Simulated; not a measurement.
# Na7F8, PBE: a self-consistent calculation at fixed positions

Program: an electronic-structure code (development build), plane waves with its own PAW datasets. The cell is a crystal's, with a point defect. It was generated, and needn't be a real material.

## Input

Lengths are in Å, energies in eV and positions fractional. Keys for the starting density, mixing and convergence are left out.

```yaml
crystal:
  lattice:
    - [0.0, 4.67466678, 4.67466678]
    - [4.67466678, 0.0, 4.67466678]
    - [4.67466678, 4.67466678, 0.0]
  atoms:
    - { symbol: Na, position: [0.0, 0.0, 0.5] }
    - { symbol: Na, position: [0.0, 0.5, 0.0] }
    - { symbol: Na, position: [0.0, 0.5, 0.5] }
    - { symbol: Na, position: [0.5, 0.0, 0.0] }
    - { symbol: Na, position: [0.5, 0.0, 0.5] }
    - { symbol: Na, position: [0.5, 0.5, 0.0] }
    - { symbol: Na, position: [0.5, 0.5, 0.5] }
    - { symbol: F, position: [0.25, 0.25, 0.25] }
    - { symbol: F, position: [0.25209458, 0.25209458, 0.74790542], spin: 0.1667 }
    - { symbol: F, position: [0.25209458, 0.74790542, 0.25209458], spin: 0.1667 }
    - { symbol: F, position: [0.25209458, 0.74790542, 0.74790542], spin: 0.1667 }
    - { symbol: F, position: [0.74790542, 0.25209458, 0.25209458], spin: 0.1667 }
    - { symbol: F, position: [0.74790542, 0.25209458, 0.74790542], spin: 0.1667 }
    - { symbol: F, position: [0.74790542, 0.74790542, 0.25209458], spin: 0.1667 }
    - { symbol: F, position: [0.75, 0.75, 0.75] }
kpoints:
  mp_grid: { grid: [4, 4, 4], shift: [0.0, 0.0, 0.0] }
magnetization:
  spin_polarized: true
scf:
  occupations: { method: fermi_dirac, width: 0.0156 }
hamiltonian:
  pseudopotentials: { kind: paw }
  xc: pbe
basis:
  ecutwfc: 420
```

## Result

- Free energy: -16886.8375 eV per cell, -1125.7892 eV per atom (its zero depends on the PAW datasets)
- Energy extrapolated to zero smearing: -16886.8286 eV per cell
- Valence electrons: 119
- k-points at the start of the run: 8
- Spin: collinear
- Total spin moment of the cell: about 1.0 μB

Electrons near each atom are the smooth valence density's integral over a sphere (radii in Å: Na 1.40, F 0.96). The spheres may overlap, only waves up to 11 Å⁻¹ are summed, and the values aren't ionic charges. The spin moments are the program's own, from other spheres that don't overlap.

| Atom | Electrons | Spin moment, μB |
|---|---|---|
| Na 1 | 8.40 | 0.00 |
| Na 2 | 8.40 | 0.00 |
| Na 3 | 8.40 | 0.00 |
| Na 4 | 8.40 | 0.00 |
| Na 5 | 8.40 | 0.00 |
| Na 6 | 8.40 | 0.00 |
| Na 7 | 8.45 | 0.00 |
| F 8 | 6.71 | 0.03 |
| F 9 | 6.65 | 0.15 |
| F 10 | 6.65 | 0.15 |
| F 11 | 6.65 | 0.15 |
| F 12 | 6.65 | 0.15 |
| F 13 | 6.65 | 0.15 |
| F 14 | 6.65 | 0.15 |
| F 15 | 6.71 | 0.03 |

Long-wave Fourier components of the smooth valence density, as its integral over the cell times exp(-iG·r), in electrons:

| h k l | d, Å | Re | Im |
|---|---|---|---|
| 0 0 1 | 5.398 | -8.36 | 0.00 |
| 0 1 0 | 5.398 | -8.36 | 0.00 |
| 1 0 0 | 5.398 | -8.36 | 0.00 |
| 1 1 1 | 5.398 | -8.36 | 0.00 |
| 0 1 1 | 4.675 | -7.67 | 0.00 |
| 1 0 1 | 4.675 | -7.67 | 0.00 |
| 1 1 0 | 4.675 | -7.67 | 0.00 |
| 1 2 1 | 3.305 | -6.82 | 0.00 |
| 2 1 1 | 3.305 | -6.82 | 0.00 |
| 0 1 -1 | 3.305 | -6.82 | 0.00 |
| 1 0 -1 | 3.305 | -6.82 | 0.00 |
| 1 1 2 | 3.305 | -6.82 | 0.00 |
| 1 -1 0 | 3.305 | -6.82 | 0.00 |
| 0 1 2 | 2.819 | -6.34 | 0.00 |

This state isn't known to be the ground state.
